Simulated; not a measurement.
# Ge4Li4Al4, PBE: a self-consistent calculation at fixed positions

Program: an electronic-structure code (development build), plane waves with its own PAW datasets. The cell is strained, with displaced atoms. It was generated, and needn't be a real material.

## Input

Lengths are in Å, energies in eV and positions fractional. Keys for the starting density, mixing and convergence are left out.

```yaml
crystal:
  lattice:
    - [-2.861023, 5.928472, 3.056819]
    - [2.85653, -2.907086, 5.994843]
    - [2.927965, 2.993869, 0.007674]
  atoms:
    - { symbol: Ge, position: [0.245051, 0.401602, 0.791184] }
    - { symbol: Ge, position: [0.259417, 0.846654, 0.394452] }
    - { symbol: Ge, position: [0.732107, 0.169838, 0.651012] }
    - { symbol: Ge, position: [0.756392, 0.609742, 0.102688] }
    - { symbol: Li, position: [0.367205, 0.560104, 0.359195] }
    - { symbol: Li, position: [0.34952, 0.063868, 0.775143] }
    - { symbol: Li, position: [0.859107, 0.3218, 0.044536] }
    - { symbol: Li, position: [0.86713, 0.800846, 0.568371] }
    - { symbol: Al, position: [0.134456, 0.186049, 0.520681] }
    - { symbol: Al, position: [0.103649, 0.66742, 0.932682] }
    - { symbol: Al, position: [0.628494, 0.934223, 0.195585] }
    - { symbol: Al, position: [0.602923, 0.473945, 0.679142] }
kpoints:
  mp_grid: { grid: [3, 3, 5], shift: [0.5, 0.0, 0.0] }
magnetization:
  spin_polarized: false
scf:
  occupations: { method: fermi_dirac }
  lower_state_search: "off"
hamiltonian:
  pseudopotentials: { kind: paw }
  xc: pbe
basis:
  ecutwfc: 420
```

## Result

- Free energy: -20148.6632 eV per cell, -1679.0553 eV per atom (its zero depends on the PAW datasets)
- Energy extrapolated to zero smearing: -20148.6456 eV per cell
- Valence electrons: 80
- k-points at the start of the run: 23
- Spin: not polarised

Electrons near each atom are the smooth valence density's integral over a sphere (radii in Å: Ge 1.40, Li 1.40, Al 1.40). The spheres may overlap, only waves up to 11 Å⁻¹ are summed, and the values aren't ionic charges.

| Atom | Electrons |
|---|---|
| Ge 1 | 13.54 |
| Ge 2 | 13.19 |
| Ge 3 | 13.07 |
| Ge 4 | 13.35 |
| Li 5 | 3.44 |
| Li 6 | 2.93 |
| Li 7 | 3.14 |
| Li 8 | 2.88 |
| Al 9 | 2.20 |
| Al 10 | 2.31 |
| Al 11 | 2.01 |
| Al 12 | 2.26 |

Long-wave Fourier components of the smooth valence density, as the integral over the cell of the density times exp(-iG·r), in electrons:

| h k l | d, Å | Re | Im |
|---|---|---|---|
| 0 1 0 | 7.179 | -7.68 | 0.48 |
| 1 0 0 | 6.836 | -1.23 | -0.24 |
| 1 -1 0 | 5.333 | -6.81 | -1.48 |
| 1 1 0 | 4.640 | 3.35 | -0.08 |
| 1 0 1 | 4.026 | 5.25 | 9.58 |
| 0 0 1 | 3.980 | -4.66 | 7.70 |
| 0 2 0 | 3.590 | -3.50 | 0.11 |
| 1 -1 1 | 3.585 | -1.57 | -2.54 |
| 0 1 1 | 3.532 | 6.74 | -0.97 |
| 1 1 1 | 3.443 | -39.4 | -7.36 |
| 0 1 -1 | 3.432 | -39.2 | 0.55 |
| 2 0 0 | 3.418 | -42.6 | 3.84 |
| 1 -2 0 | 3.376 | -37.1 | -8.59 |
| 2 -1 0 | 3.267 | 8.87 | -1.11 |

This state isn't known to be the ground state.
